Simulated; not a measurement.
# MoPt2, r2SCAN: a self-consistent calculation at fixed positions

Program: an electronic-structure code (development build), plane waves with its own PAW datasets. The cell is strained, with displaced atoms. It was generated, and needn't be a real material.

## Input

Lengths are in Å, energies in eV and positions fractional. Keys for the starting density, mixing and convergence are left out.

```yaml
crystal:
  lattice:
    - [-0.011441, -0.00171, 3.839889]
    - [2.691519, -0.005043, -0.00803]
    - [1.34392, 4.03831, -1.925758]
  atoms:
    - { symbol: Mo, position: [0.001791, 0.06706, 0.029425] }
    - { symbol: Pt, position: [0.303477, 0.572354, 0.730761] }
    - { symbol: Pt, position: [0.622036, 0.349725, 0.27911] }
kpoints:
  mp_grid: { grid: [5, 7, 5], shift: [0.0, 0.5, 0.5] }
magnetization:
  spin_polarized: false
scf:
  occupations: { method: fermi_dirac }
  lower_state_search: "off"
hamiltonian:
  pseudopotentials: { kind: paw }
  xc: r2scan
basis:
  ecutwfc: 500
```

## Result

- Free energy: -30038.9041 eV per cell, -10012.9680 eV per atom (its zero depends on the PAW datasets)
- Energy extrapolated to zero smearing: -30038.8753 eV per cell
- Valence electrons: 50
- k-points at the start of the run: 88
- Spin: not polarised

Electrons near each atom are the smooth valence density's integral over a sphere (radii in Å: Mo 1.40, Pt 1.40). The spheres may overlap, only waves up to 11 Å⁻¹ are summed, and the values aren't ionic charges.

| Atom | Electrons |
|---|---|
| Mo 1 | 13.40 |
| Pt 2 | 17.79 |
| Pt 3 | 17.82 |

Long-wave Fourier components of the smooth valence density, as its integral over the cell times exp(-iG·r), in electrons:

| h k l | d, Å | Re | Im |
|---|---|---|---|
| 0 0 1 | 4.040 | 5.67 | -1.69 |
| 1 0 -1 | 3.469 | -9.01 | -3.28 |
| 1 0 0 | 3.467 | -3.99 | -3.19 |
| 0 1 0 | 2.556 | -7.84 | -6.04 |
| 0 1 1 | 2.551 | -4.14 | -5.69 |
| 1 -1 -1 | 2.210 | 19.2 | 3.17 |
| 1 0 -2 | 2.206 | 15.7 | 5.16 |
| 1 0 1 | 2.204 | 18.4 | 1.76 |
| 1 1 0 | 2.198 | 17.2 | 4.43 |
| 0 0 2 | 2.020 | -8.28 | -0.85 |
| 1 -1 0 | 1.941 | 2.23 | 1.64 |
| 1 -1 -2 | 1.937 | 0.88 | 2.75 |
| 1 1 -1 | 1.933 | 5.52 | -0.10 |
| 1 1 1 | 1.928 | -1.40 | -4.60 |

This state isn't known to be the ground state.
